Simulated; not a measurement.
# NaCrSe2, a composed functional: a self-consistent calculation at fixed positions

Program: an electronic-structure code (development build), plane waves with its own PAW datasets. The cell matches entry 9012110 of the Crystallography Open Database, at 0.990 times its volume per atom.

## Input

Lengths are in Å, energies in eV and positions fractional. Keys for the starting density, mixing and convergence are left out.

```yaml
crystal:
  lattice:
    - [1.859846, 3.221341, 0.0]
    - [-1.859846, 3.221341, 0.0]
    - [0.0, -2.147561, 6.722883]
  atoms:
    - { symbol: Na, position: [0.5, 0.5, 0.5] }
    - { symbol: Cr, position: [0.0, 0.0, 0.0], spin: 3.0 }
    - { symbol: Se, position: [0.2655, 0.2655, 0.7965] }
    - { symbol: Se, position: [0.7345, 0.7345, 0.2035] }
kpoints:
  mp_grid: { grid: [3, 3, 2], shift: [0, 0, 0] }
magnetization:
  spin_polarized: true
scf:
  occupations: { method: fermi_dirac, width: 0.0195 }
hamiltonian:
  pseudopotentials: { kind: paw }
  xc:
    exchange: pbe
    correlation: pbe
    exx: { coeff: 0.192, omega: 0.32 }
basis:
  ecutwfc: 420
```

## Result

The hybrid ran on the mesh above. Its free energy and density were then corrected to a 6×6×3 mesh, by adding the change that a PBE run showed between the two meshes.

- Free energy: -15807.7310 eV per cell, -3951.9327 eV per atom (its zero depends on the PAW datasets)
- Valence electrons: 55
- k-points at the start of the run: 8
- Spin: collinear
- Total spin moment of the cell: about 3.0 μB

Electrons near each atom are the smooth valence density's integral over a sphere (radii in Å: Na 1.40, Cr 1.40, Se 1.40). The spheres may overlap, only waves up to 11 Å⁻¹ are summed, and the values aren't ionic charges. The spin moments are the program's own, from other spheres that don't overlap.

| Atom | Electrons | Spin moment, μB |
|---|---|---|
| Na 1 | 8.28 | -0.01 |
| Cr 2 | 13.25 | 3.00 |
| Se 3 | 15.16 | -0.12 |
| Se 4 | 15.16 | -0.12 |

Long-wave Fourier components of the smooth valence density, as its integral over the cell times exp(-iG·r), in electrons:

| h k l | d, Å | Re | Im |
|---|---|---|---|
| 0 0 1 | 6.723 | 12.9 | 0.00 |
| 0 0 2 | 3.361 | -2.64 | 0.00 |
| 0 1 0 | 3.181 | 0.68 | 0.00 |
| 1 0 0 | 3.181 | 0.68 | 0.00 |
| 1 1 -1 | 3.181 | 0.68 | 0.00 |
| 0 1 -1 | 3.069 | -5.61 | 0.00 |
| 1 0 -1 | 3.069 | -5.61 | 0.00 |
| 1 1 0 | 3.069 | -5.61 | 0.00 |
| 0 1 1 | 2.715 | 33.9 | 0.00 |
| 1 0 1 | 2.715 | 33.9 | 0.00 |
| 1 1 -2 | 2.715 | 33.9 | 0.00 |
| 0 1 -2 | 2.517 | -6.90 | 0.00 |
| 1 1 1 | 2.517 | -6.90 | 0.00 |
| 1 0 -2 | 2.517 | -6.90 | 0.00 |

This state isn't known to be the ground state.
